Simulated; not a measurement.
# NiKBr3, PBE0: a self-consistent calculation at fixed positions

Program: an electronic-structure code (development build), plane waves with its own PAW datasets. The cell is a known structure type with other elements put in, at an estimated volume. It was generated, and needn't be a real material.

## Input

Lengths are in Å, energies in eV and positions fractional. Keys for the starting density, mixing and convergence are left out.

```yaml
crystal:
  lattice:
    - [4.935242, 0.0, 0.0]
    - [0.0, 4.935242, 0.0]
    - [0.0, 0.0, 4.935242]
  atoms:
    - { symbol: Ni, position: [0.0, 0.0, 0.0] }
    - { symbol: K, position: [0.5, 0.5, 0.5] }
    - { symbol: Br, position: [0.5, 0.0, 0.0] }
    - { symbol: Br, position: [0.0, 0.5, 0.0] }
    - { symbol: Br, position: [0.0, 0.0, 0.5] }
kpoints:
  mp_grid: { grid: [2, 2, 2], shift: [0, 0, 0] }
magnetization:
  spin_polarized: false
scf:
  occupations: { method: fermi_dirac }
hamiltonian:
  pseudopotentials: { kind: paw }
  xc: pbe0
basis:
  ecutwfc: 420
```

## Result

The hybrid ran on the mesh above. Its free energy and density were then corrected to a 4×4×4 mesh, by adding the change that a PBE run showed between the two meshes.

- Free energy: -15735.8940 eV per cell, -3147.1788 eV per atom (its zero depends on the PAW datasets)
- Valence electrons: 48
- k-points at the start of the run: 4
- Spin: not polarised

Electrons near each atom are the smooth valence density's integral over a sphere (radii in Å: Ni 1.38, K 1.40, Br 1.40). The spheres may overlap, only waves up to 11 Å⁻¹ are summed, and the values aren't ionic charges.

| Atom | Electrons |
|---|---|
| Ni 1 | 17.52 |
| K 2 | 7.86 |
| Br 3 | 6.18 |
| Br 4 | 6.18 |
| Br 5 | 6.18 |

Long-wave Fourier components of the smooth valence density, as its integral over the cell times exp(-iG·r), in electrons:

| h k l | d, Å | Re | Im |
|---|---|---|---|
| 0 0 1 | 4.935 | 14.1 | 0.00 |
| 0 1 0 | 4.935 | 14.1 | 0.00 |
| 1 0 0 | 4.935 | 14.1 | 0.00 |
| 0 1 1 | 3.490 | 16.4 | 0.00 |
| 0 1 -1 | 3.490 | 16.4 | 0.00 |
| 1 0 1 | 3.490 | 16.4 | 0.00 |
| 1 0 -1 | 3.490 | 16.4 | 0.00 |
| 1 1 0 | 3.490 | 16.4 | 0.00 |
| 1 -1 0 | 3.490 | 16.4 | 0.00 |
| 1 1 1 | 2.849 | 0.69 | 0.00 |
| 1 1 -1 | 2.849 | 0.69 | 0.00 |
| 1 -1 1 | 2.849 | 0.69 | 0.00 |
| 1 -1 -1 | 2.849 | 0.69 | 0.00 |
| 0 0 2 | 2.468 | 21.7 | 0.00 |

This state isn't known to be the ground state.
